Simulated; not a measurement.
# Cs2Nd2Cu2S6, PBE: a self-consistent calculation at fixed positions

Program: an electronic-structure code (development build), plane waves with its own PAW datasets. The cell is a known structure type with other elements put in, then strained and with its atoms displaced. It was generated, and needn't be a real material.

## Input

Lengths are in Å, energies in eV and positions fractional. Keys for the starting density, mixing and convergence are left out.

```yaml
crystal:
  lattice:
    - [4.217711, -0.040271, 0.052955]
    - [2.185236, -7.666015, 0.091022]
    - [-0.136709, 0.087855, -10.911336]
  atoms:
    - { symbol: Cs, position: [0.742749, 0.539895, 0.731394] }
    - { symbol: Cs, position: [0.254294, 0.476631, 0.256038] }
    - { symbol: Nd, position: [0.995487, 0.992058, 0.00229] }
    - { symbol: Nd, position: [0.006277, 0.989447, 0.494406] }
    - { symbol: Cu, position: [0.480556, 0.080943, 0.727445] }
    - { symbol: Cu, position: [0.477784, 0.96829, 0.240097] }
    - { symbol: S, position: [0.017225, 0.88077, 0.765586] }
    - { symbol: S, position: [0.879798, 0.115701, 0.244808] }
    - { symbol: S, position: [0.413231, 0.207243, 0.953892] }
    - { symbol: S, position: [0.628376, 0.769001, 0.427906] }
    - { symbol: S, position: [0.644266, 0.757896, 0.052487] }
    - { symbol: S, position: [0.378463, 0.233194, 0.542881] }
kpoints:
  mp_grid: { grid: [5, 3, 2], shift: [0.0, 0.0, 0.0] }
magnetization:
  spin_polarized: false
scf:
  occupations: { method: fermi_dirac }
  lower_state_search: "off"
hamiltonian:
  pseudopotentials: { kind: paw }
  xc: pbe
basis:
  ecutwfc: 420
```

## Result

- Free energy: -44678.2621 eV per cell, -3723.1885 eV per atom (its zero depends on the PAW datasets)
- Energy extrapolated to zero smearing: -44677.7485 eV per cell
- Valence electrons: 120
- k-points at the start of the run: 16
- Spin: not polarised

Electrons near each atom are the smooth valence density's integral over a sphere (radii in Å: Cs 1.40, Nd 1.40, Cu 1.40, S 1.32). The spheres may overlap, only waves up to 11 Å⁻¹ are summed, and the values aren't ionic charges.

| Atom | Electrons |
|---|---|
| Cs 1 | 6.69 |
| Cs 2 | 6.70 |
| Nd 3 | 11.53 |
| Nd 4 | 11.42 |
| Cu 5 | 18.31 |
| Cu 6 | 18.38 |
| S 7 | 5.29 |
| S 8 | 5.35 |
| S 9 | 5.27 |
| S 10 | 5.28 |
| S 11 | 5.23 |
| S 12 | 5.28 |

Long-wave Fourier components of the smooth valence density, as its integral over the cell times exp(-iG·r), in electrons:

| h k l | d, Å | Re | Im |
|---|---|---|---|
| 0 0 1 | 10.908 | -1.70 | -2.07 |
| 0 1 0 | 7.644 | 54.1 | -2.78 |
| 0 1 -1 | 6.308 | -8.33 | 4.05 |
| 0 1 1 | 6.213 | 10.1 | -0.48 |
| 0 0 2 | 5.454 | -19.3 | -5.88 |
| 0 1 -2 | 4.474 | -2.51 | 7.80 |
| 0 1 2 | 4.406 | -8.58 | 0.11 |
| 1 1 0 | 4.085 | -19.5 | 4.82 |
| 1 0 0 | 4.045 | -19.5 | -0.82 |
| 1 1 -1 | 3.861 | 9.25 | 0.36 |
| 0 2 0 | 3.822 | 34.4 | -7.63 |
| 1 0 -1 | 3.817 | 4.33 | 0.56 |
| 1 1 1 | 3.790 | -5.96 | -0.41 |
| 1 0 1 | 3.768 | -1.39 | 2.15 |

This state isn't known to be the ground state.
